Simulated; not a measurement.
# Ca2Pd6O8, PBE: a self-consistent calculation at fixed positions

Program: an electronic-structure code (development build), plane waves with its own PAW datasets. The cell is disordered. It was generated, and needn't be a real material.

## Input

Lengths are in Å, energies in eV and positions fractional. Keys for the starting density, mixing and convergence are left out.

```yaml
crystal:
  lattice:
    - [5.946346, 0.839727, 0.319885]
    - [-1.338441, 6.135931, 0.946507]
    - [0.052882, -0.135381, 5.760498]
  atoms:
    - { symbol: Ca, position: [0.296803, 0.396499, 0.206146] }
    - { symbol: Ca, position: [0.711027, 0.480656, 0.839733] }
    - { symbol: Pd, position: [0.878861, 0.144462, 0.189602] }
    - { symbol: Pd, position: [0.427302, 0.937511, 0.646248] }
    - { symbol: Pd, position: [0.26326, 0.859187, 0.156067] }
    - { symbol: Pd, position: [0.128781, 0.200019, 0.789357] }
    - { symbol: Pd, position: [0.816702, 0.597842, 0.2969] }
    - { symbol: Pd, position: [0.13997, 0.6116, 0.5984] }
    - { symbol: O, position: [0.531671, 0.120823, 0.078791] }
    - { symbol: O, position: [0.439742, 0.333177, 0.5977] }
    - { symbol: O, position: [0.611648, 0.826915, 0.955101] }
    - { symbol: O, position: [0.754089, 0.885455, 0.469295] }
    - { symbol: O, position: [0.501537, 0.623841, 0.505996] }
    - { symbol: O, position: [0.779826, 0.057537, 0.845619] }
    - { symbol: O, position: [0.589243, 0.205409, 0.403931] }
    - { symbol: O, position: [0.068521, 0.967184, 0.460312] }
kpoints:
  mp_grid: { grid: [3, 3, 3], shift: [0.5, 0.0, 0.0] }
magnetization:
  spin_polarized: false
scf:
  occupations: { method: fermi_dirac }
  lower_state_search: "off"
hamiltonian:
  pseudopotentials: { kind: paw }
  xc: pbe
basis:
  ecutwfc: 420
```

## Result

- Free energy: -49988.6358 eV per cell, -3124.2897 eV per atom (its zero depends on the PAW datasets)
- Energy extrapolated to zero smearing: -49988.4255 eV per cell
- Valence electrons: 176
- k-points at the start of the run: 14
- Spin: not polarised

Electrons near each atom are the smooth valence density's integral over a sphere (radii in Å: Ca 1.40, Pd 1.40, O 0.95). The spheres may overlap, only waves up to 11 Å⁻¹ are summed, and the values aren't ionic charges.

| Atom | Electrons |
|---|---|
| Ca 1 | 8.53 |
| Ca 2 | 8.52 |
| Pd 3 | 17.26 |
| Pd 4 | 17.15 |
| Pd 5 | 17.07 |
| Pd 6 | 17.21 |
| Pd 7 | 17.10 |
| Pd 8 | 17.23 |
| O 9 | 5.44 |
| O 10 | 5.49 |
| O 11 | 5.42 |
| O 12 | 5.39 |
| O 13 | 5.47 |
| O 14 | 5.38 |
| O 15 | 5.45 |
| O 16 | 5.40 |

Long-wave Fourier components of the smooth valence density, as its integral over the cell times exp(-iG·r), in electrons:

| h k l | d, Å | Re | Im |
|---|---|---|---|
| 0 1 0 | 6.285 | 15.8 | 1.89 |
| 1 0 0 | 5.987 | 0.46 | -6.77 |
| 0 0 1 | 5.705 | -13.9 | -5.51 |
| 0 1 1 | 4.524 | 18.8 | -14.7 |
| 1 -1 0 | 4.504 | -12.2 | 1.97 |
| 1 0 1 | 4.277 | 20.3 | -1.28 |
| 1 1 0 | 4.184 | -1.59 | -12.4 |
| 1 0 -1 | 3.997 | -13.9 | 15.2 |
| 0 1 -1 | 3.977 | 6.74 | -17.6 |
| 1 1 1 | 3.611 | 11.5 | -32.3 |
| 1 -1 -1 | 3.608 | 12.7 | 6.50 |
| 1 -1 1 | 3.466 | -7.75 | 9.09 |
| 1 1 -1 | 3.178 | -0.40 | 0.48 |
| 0 2 0 | 3.142 | 6.24 | -15.1 |

This state isn't known to be the ground state.
